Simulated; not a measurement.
# YbS2Rb, HSE06: a self-consistent calculation at fixed positions

Program: an electronic-structure code (development build), plane waves with its own PAW datasets. The cell matches entry 4030789 of the Crystallography Open Database, at 0.991 times its volume per atom.

## Input

Lengths are in Å, energies in eV and positions fractional. Keys for the starting density, mixing and convergence are left out.

```yaml
crystal:
  lattice:
    - [1.98976, 3.446359, 0.0]
    - [-1.98976, 3.446359, 0.0]
    - [0.0, -2.297572, 7.55055]
  atoms:
    - { symbol: Yb, position: [0.5, 0.5, 0.5], spin: 1.0 }
    - { symbol: S, position: [0.2308, 0.2308, 0.6924] }
    - { symbol: S, position: [0.7692, 0.7692, 0.3076] }
    - { symbol: Rb, position: [0.0, 0.0, 0.0] }
kpoints:
  mp_grid: { grid: [5, 5, 3], shift: [0, 0, 0] }
magnetization:
  spin_polarized: true
scf:
  occupations: { method: fermi_dirac }
hamiltonian:
  pseudopotentials: { kind: paw }
  xc: hse06
basis:
  ecutwfc: 420
```

## Result

- Free energy: -18876.0366 eV per cell, -4719.0092 eV per atom (its zero depends on the PAW datasets)
- Energy extrapolated to zero smearing: -18876.0366 eV per cell
- Valence electrons: 45
- k-points at the start of the run: 24
- Spin: collinear
- Total spin moment of the cell: about 1.0 μB

Electrons near each atom are the smooth valence density's integral over a sphere (radii in Å: Yb 1.40, S 1.32, Rb 1.40). The spheres may overlap, only waves up to 11 Å⁻¹ are summed, and the values aren't ionic charges. The spin moments are the program's own, from other spheres that don't overlap.

| Atom | Electrons | Spin moment, μB |
|---|---|---|
| Yb 1 | 21.81 | 0.97 |
| S 2 | 5.44 | 0.01 |
| S 3 | 5.44 | 0.01 |
| Rb 4 | 7.50 | 0.00 |

Long-wave Fourier components of the smooth valence density, as the integral over the cell of the density times exp(-iG·r), in electrons:

| h k l | d, Å | Re | Im |
|---|---|---|---|
| 0 0 1 | 7.551 | -18.3 | 0.00 |
| 0 0 2 | 3.775 | 17.9 | 0.00 |
| 1 0 0 | 3.407 | -11.7 | 0.00 |
| 1 1 -1 | 3.407 | -11.7 | 0.00 |
| 0 1 0 | 3.407 | -11.7 | 0.00 |
| 1 0 -1 | 3.297 | 15.6 | 0.00 |
| 1 1 0 | 3.297 | 15.6 | 0.00 |
| 0 1 -1 | 3.297 | 15.6 | 0.00 |
| 1 0 1 | 2.944 | 24.8 | 0.00 |
| 1 1 -2 | 2.944 | 24.8 | 0.00 |
| 0 1 1 | 2.944 | 24.8 | 0.00 |
| 1 0 -2 | 2.743 | -9.09 | 0.00 |
| 1 1 1 | 2.743 | -9.09 | 0.00 |
| 0 1 -2 | 2.743 | -9.09 | 0.00 |

This state isn't known to be the ground state.
